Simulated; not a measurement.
# Br2Rb2F8CdSnNa2S4, PBE: a self-consistent calculation at fixed positions

Program: an electronic-structure code (development build), plane waves with its own PAW datasets. The cell is a stack of two films. It was generated, and needn't be a real material.

## Input

Lengths are in Å, energies in eV and positions fractional. Keys for the starting density, mixing and convergence are left out.

```yaml
crystal:
  lattice:
    - [6.524569, -0.006988, -0.058422]
    - [3.228296, 5.785159, -0.012597]
    - [-0.100657, 0.02969, 10.79032]
  atoms:
    - { symbol: Br, position: [0.009839, 0.770901, 0.184905] }
    - { symbol: Br, position: [0.383805, 0.007558, 0.444725] }
    - { symbol: Rb, position: [0.33224, 0.135006, 0.06036] }
    - { symbol: Rb, position: [0.711127, 0.376823, 0.307905] }
    - { symbol: F, position: [0.216387, 0.667654, 0.323801] }
    - { symbol: F, position: [0.529498, 0.418107, 0.072568] }
    - { symbol: F, position: [0.982383, 0.528864, 0.166715] }
    - { symbol: F, position: [0.681445, 0.757725, 0.433254] }
    - { symbol: F, position: [0.494796, 0.108864, 0.317332] }
    - { symbol: F, position: [0.795365, 0.86869, 0.054257] }
    - { symbol: F, position: [0.122906, 0.251081, 0.473153] }
    - { symbol: F, position: [0.042914, 0.00074, 0.205609] }
    - { symbol: Cd, position: [0.548054, 0.279703, 0.889353] }
    - { symbol: Sn, position: [0.55722, 0.276072, 0.546378] }
    - { symbol: Na, position: [0.949179, 0.578407, 0.753504] }
    - { symbol: Na, position: [0.268628, 0.90993, 0.633751] }
    - { symbol: S, position: [0.867791, 0.345656, 0.58505] }
    - { symbol: S, position: [0.24402, 0.696599, 0.845446] }
    - { symbol: S, position: [0.88119, 0.299801, 0.959668] }
    - { symbol: S, position: [0.524748, 0.075834, 0.713926] }
kpoints:
  mp_grid: { grid: [3, 3, 2], shift: [0.0, 0.0, 0.5] }
magnetization:
  spin_polarized: false
scf:
  occupations: { method: fermi_dirac }
  lower_state_search: "off"
hamiltonian:
  pseudopotentials: { kind: paw }
  xc: pbe
basis:
  ecutwfc: 420
```

## Result

- Free energy: -39416.9303 eV per cell, -1970.8465 eV per atom (its zero depends on the PAW datasets)
- Energy extrapolated to zero smearing: -39416.7812 eV per cell
- Valence electrons: 164
- k-points at the start of the run: 9
- Spin: not polarised

Electrons near each atom are the smooth valence density's integral over a sphere (radii in Å: Br 1.40, Rb 1.40, F 0.96, Cd 1.40, Sn 1.40, Na 1.40, S 1.32). The spheres may overlap, only waves up to 11 Å⁻¹ are summed, and the values aren't ionic charges.

| Atom | Electrons |
|---|---|
| Br 1 | 8.09 |
| Br 2 | 7.39 |
| Rb 3 | 7.53 |
| Rb 4 | 7.53 |
| F 5 | 6.70 |
| F 6 | 6.64 |
| F 7 | 6.82 |
| F 8 | 6.71 |
| F 9 | 6.72 |
| F 10 | 6.72 |
| F 11 | 6.84 |
| F 12 | 6.87 |
| Cd 13 | 18.96 |
| Sn 14 | 12.42 |
| Na 15 | 8.31 |
| Na 16 | 8.51 |
| S 17 | 5.48 |
| S 18 | 5.14 |
| S 19 | 5.12 |
| S 20 | 5.48 |

Long-wave Fourier components of the smooth valence density, as its integral over the cell times exp(-iG·r), in electrons:

| h k l | d, Å | Re | Im |
|---|---|---|---|
| 0 0 1 | 10.789 | -0.48 | -7.50 |
| 0 1 0 | 5.788 | -0.64 | -27.7 |
| 1 0 0 | 5.700 | -17.7 | 4.81 |
| 1 1 0 | 5.667 | 1.21 | 19.8 |
| 0 0 2 | 5.394 | 6.96 | 1.99 |
| 0 1 1 | 5.113 | 2.79 | -6.43 |
| 0 1 -1 | 5.089 | -18.7 | 2.19 |
| 1 0 -1 | 5.079 | 4.49 | 20.1 |
| 1 1 -1 | 5.044 | 11.7 | 20.2 |
| 1 0 1 | 5.002 | 3.24 | -6.43 |
| 1 1 1 | 4.990 | 6.96 | 23.5 |
| 0 1 2 | 3.957 | 12.4 | -31.0 |
| 1 0 -2 | 3.955 | -17.1 | 26.7 |
| 0 1 -2 | 3.936 | -4.12 | -15.0 |

This state isn't known to be the ground state.
